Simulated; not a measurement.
# PLi2, PBE: a self-consistent calculation at fixed positions

Program: an electronic-structure code (development build), plane waves with its own PAW datasets. The cell is a known structure type with other elements put in, at an estimated volume. It was generated, and needn't be a real material.

## Input

Lengths are in Å, energies in eV and positions fractional. Keys for the starting density, mixing and convergence are left out.

```yaml
crystal:
  lattice:
    - [0.0, 2.5431, 2.5431]
    - [2.5431, 0.0, 2.5431]
    - [2.5431, 2.5431, 0.0]
  atoms:
    - { symbol: P, position: [0.0, 0.0, 0.0] }
    - { symbol: Li, position: [0.25, 0.25, 0.25] }
    - { symbol: Li, position: [0.75, 0.75, 0.75] }
kpoints:
  mp_grid: { grid: [6, 6, 6], shift: [0.0, 0.0, 0.0] }
magnetization:
  spin_polarized: false
scf:
  occupations: { method: fermi_dirac }
  lower_state_search: "off"
hamiltonian:
  pseudopotentials: { kind: paw }
  xc: pbe
basis:
  ecutwfc: 420
```

## Result

- Free energy: -1165.0100 eV per cell, -388.3367 eV per atom (its zero depends on the PAW datasets)
- Energy extrapolated to zero smearing: -1164.9907 eV per cell
- Valence electrons: 11
- k-points at the start of the run: 16
- Spin: not polarised

Electrons near each atom are the smooth valence density's integral over a sphere (radii in Å: P 1.39, Li 1.40). The spheres may overlap, only waves up to 11 Å⁻¹ are summed, and the values aren't ionic charges.

| Atom | Electrons |
|---|---|
| P 1 | 4.70 |
| Li 2 | 3.86 |
| Li 3 | 3.86 |

Long-wave Fourier components of the smooth valence density, as its integral over the cell times exp(-iG·r), in electrons:

| h k l | d, Å | Re | Im |
|---|---|---|---|
| 0 0 1 | 2.937 | 1.74 | 0.00 |
| 0 1 0 | 2.937 | 1.74 | 0.00 |
| 1 0 0 | 2.937 | 1.74 | 0.00 |
| 1 1 1 | 2.937 | 1.74 | 0.00 |
| 0 1 1 | 2.543 | -2.30 | 0.00 |
| 1 0 1 | 2.543 | -2.30 | 0.00 |
| 1 1 0 | 2.543 | -2.30 | 0.00 |
| 1 2 1 | 1.798 | 2.84 | 0.00 |
| 2 1 1 | 1.798 | 2.84 | 0.00 |
| 0 1 -1 | 1.798 | 2.84 | 0.00 |
| 1 0 -1 | 1.798 | 2.84 | 0.00 |
| 1 1 2 | 1.798 | 2.84 | 0.00 |
| 1 -1 0 | 1.798 | 2.84 | 0.00 |
| 0 1 2 | 1.534 | -0.19 | 0.00 |

This state isn't known to be the ground state.
